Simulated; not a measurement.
# Pr4O4I4, a composed functional: a self-consistent calculation at fixed positions

Program: an electronic-structure code (development build), plane waves with its own PAW datasets. The cell is strained, with displaced atoms. It was generated, and needn't be a real material.

## Input

Lengths are in Å, energies in eV and positions fractional. Keys for the starting density, mixing and convergence are left out.

```yaml
crystal:
  lattice:
    - [8.208226, 0.018803, 0.011313]
    - [0.009402, 4.12299, -0.00214]
    - [0.012683, -0.004798, 9.219016]
  atoms:
    - { symbol: Pr, position: [0.990368, 0.468421, 0.136792] }
    - { symbol: Pr, position: [0.482855, 0.50008, 0.112811] }
    - { symbol: Pr, position: [0.236727, 0.970703, 0.851073] }
    - { symbol: Pr, position: [0.72182, 0.068013, 0.860054] }
    - { symbol: O, position: [0.999853, 0.007788, 0.968825] }
    - { symbol: O, position: [0.446079, 0.986205, 0.985294] }
    - { symbol: O, position: [0.203595, 0.427087, 0.995166] }
    - { symbol: O, position: [0.697449, 0.56886, 0.003302] }
    - { symbol: I, position: [0.987101, 0.560621, 0.666958] }
    - { symbol: I, position: [0.45039, 0.412161, 0.663264] }
    - { symbol: I, position: [0.234003, 0.05938, 0.323268] }
    - { symbol: I, position: [0.773551, 0.077987, 0.317039] }
kpoints:
  mp_grid: { grid: [3, 5, 2], shift: [0.0, 0.5, 0.5] }
magnetization:
  spin_polarized: false
scf:
  occupations: { method: fermi_dirac }
  lower_state_search: "off"
hamiltonian:
  pseudopotentials: { kind: paw }
  xc:
    exchange: { pbe: { weight: 1.0, kappa: 1.205, mu: 0.1326 } }
    correlation: lda
basis:
  ecutwfc: 420
```

## Result

- Free energy: -59910.4139 eV per cell, -4992.5345 eV per atom (its zero depends on the PAW datasets)
- Energy extrapolated to zero smearing: -59909.4574 eV per cell
- Valence electrons: 144
- k-points at the start of the run: 15
- Spin: not polarised

Electrons near each atom are the smooth valence density's integral over a sphere (radii in Å: Pr 1.40, O 0.95, I 1.40). The spheres may overlap, only waves up to 11 Å⁻¹ are summed, and the values aren't ionic charges.

| Atom | Electrons |
|---|---|
| Pr 1 | 10.48 |
| Pr 2 | 10.61 |
| Pr 3 | 10.61 |
| Pr 4 | 10.38 |
| O 5 | 5.65 |
| O 6 | 5.73 |
| O 7 | 5.69 |
| O 8 | 5.73 |
| I 9 | 15.19 |
| I 10 | 15.22 |
| I 11 | 15.19 |
| I 12 | 15.21 |

Long-wave Fourier components of the smooth valence density, as its integral over the cell times exp(-iG·r), in electrons:

| h k l | d, Å | Re | Im |
|---|---|---|---|
| 0 0 1 | 9.219 | 24.2 | 2.31 |
| 1 0 0 | 8.208 | 3.81 | -6.39 |
| 1 0 1 | 6.139 | 0.43 | -3.42 |
| 1 0 -1 | 6.122 | -6.95 | 3.91 |
| 0 0 2 | 4.609 | -12.7 | 0.06 |
| 0 1 0 | 4.123 | 0.74 | -16.0 |
| 2 0 0 | 4.104 | -0.53 | 6.41 |
| 1 0 2 | 4.024 | -6.75 | 2.12 |
| 1 0 -2 | 4.014 | -3.77 | -3.15 |
| 0 1 -1 | 3.765 | 8.07 | 18.9 |
| 0 1 1 | 3.762 | -6.67 | -12.4 |
| 2 0 1 | 3.753 | -1.12 | 11.6 |
| 2 0 -1 | 3.745 | 3.45 | -28.2 |
| 1 1 0 | 3.691 | 0.60 | 5.94 |

This state isn't known to be the ground state.
